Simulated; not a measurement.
# Au2UIn, HSE06: a self-consistent calculation at fixed positions

Program: an electronic-structure code (development build), plane waves with its own PAW datasets. The cell matches entry 1510434 of the Crystallography Open Database, at 1.039 times its volume per atom.

## Input

Lengths are in Å, energies in eV and positions fractional. Keys for the starting density, mixing and convergence are left out.

```yaml
crystal:
  lattice:
    - [0.0, 3.529048, 3.529048]
    - [3.529048, 0.0, 3.529048]
    - [3.529048, 3.529048, 0.0]
  atoms:
    - { symbol: Au, position: [0.25, 0.25, 0.25] }
    - { symbol: Au, position: [0.75, 0.75, 0.75] }
    - { symbol: U, position: [0.5, 0.5, 0.5] }
    - { symbol: In, position: [0.0, 0.0, 0.0] }
kpoints:
  mp_grid: { grid: [3, 3, 3], shift: [0, 0, 0] }
magnetization:
  spin_polarized: false
scf:
  occupations: { method: fermi_dirac, width: 0.0343 }
hamiltonian:
  pseudopotentials: { kind: paw }
  xc: hse06
basis:
  ecutwfc: 420
```

## Result

The hybrid ran on the mesh above. Its free energy and density were then corrected to a 5×5×5 mesh, by adding the change that a PBE run showed between the two meshes.

- Free energy: -45996.6061 eV per cell, -11499.1515 eV per atom (its zero depends on the PAW datasets)
- Valence electrons: 65
- k-points at the start of the run: 4
- Spin: not polarised

Electrons near each atom are the smooth valence density's integral over a sphere (radii in Å: Au 1.40, U 1.40, In 1.40). The spheres may overlap, only waves up to 11 Å⁻¹ are summed, and the values aren't ionic charges.

| Atom | Electrons |
|---|---|
| Au 1 | 17.93 |
| Au 2 | 17.93 |
| U 3 | 10.72 |
| In 4 | 11.44 |

Long-wave Fourier components of the smooth valence density, as the integral over the cell of the density times exp(-iG·r), in electrons:

| h k l | d, Å | Re | Im |
|---|---|---|---|
| 0 0 1 | 4.075 | 1.40 | 0.00 |
| 0 1 0 | 4.075 | 1.40 | 0.00 |
| 1 0 0 | 4.075 | 1.40 | 0.00 |
| 1 1 1 | 4.075 | 1.40 | 0.00 |
| 0 1 1 | 3.529 | -11.3 | 0.00 |
| 1 0 1 | 3.529 | -11.3 | 0.00 |
| 1 1 0 | 3.529 | -11.3 | 0.00 |
| 1 -1 0 | 2.495 | 29.3 | 0.00 |
| 0 1 -1 | 2.495 | 29.3 | 0.00 |
| 1 0 -1 | 2.495 | 29.3 | 0.00 |
| 1 1 2 | 2.495 | 29.3 | 0.00 |
| 1 2 1 | 2.495 | 29.3 | 0.00 |
| 2 1 1 | 2.495 | 29.3 | 0.00 |
| 0 1 2 | 2.128 | 2.73 | 0.00 |

This state isn't known to be the ground state.
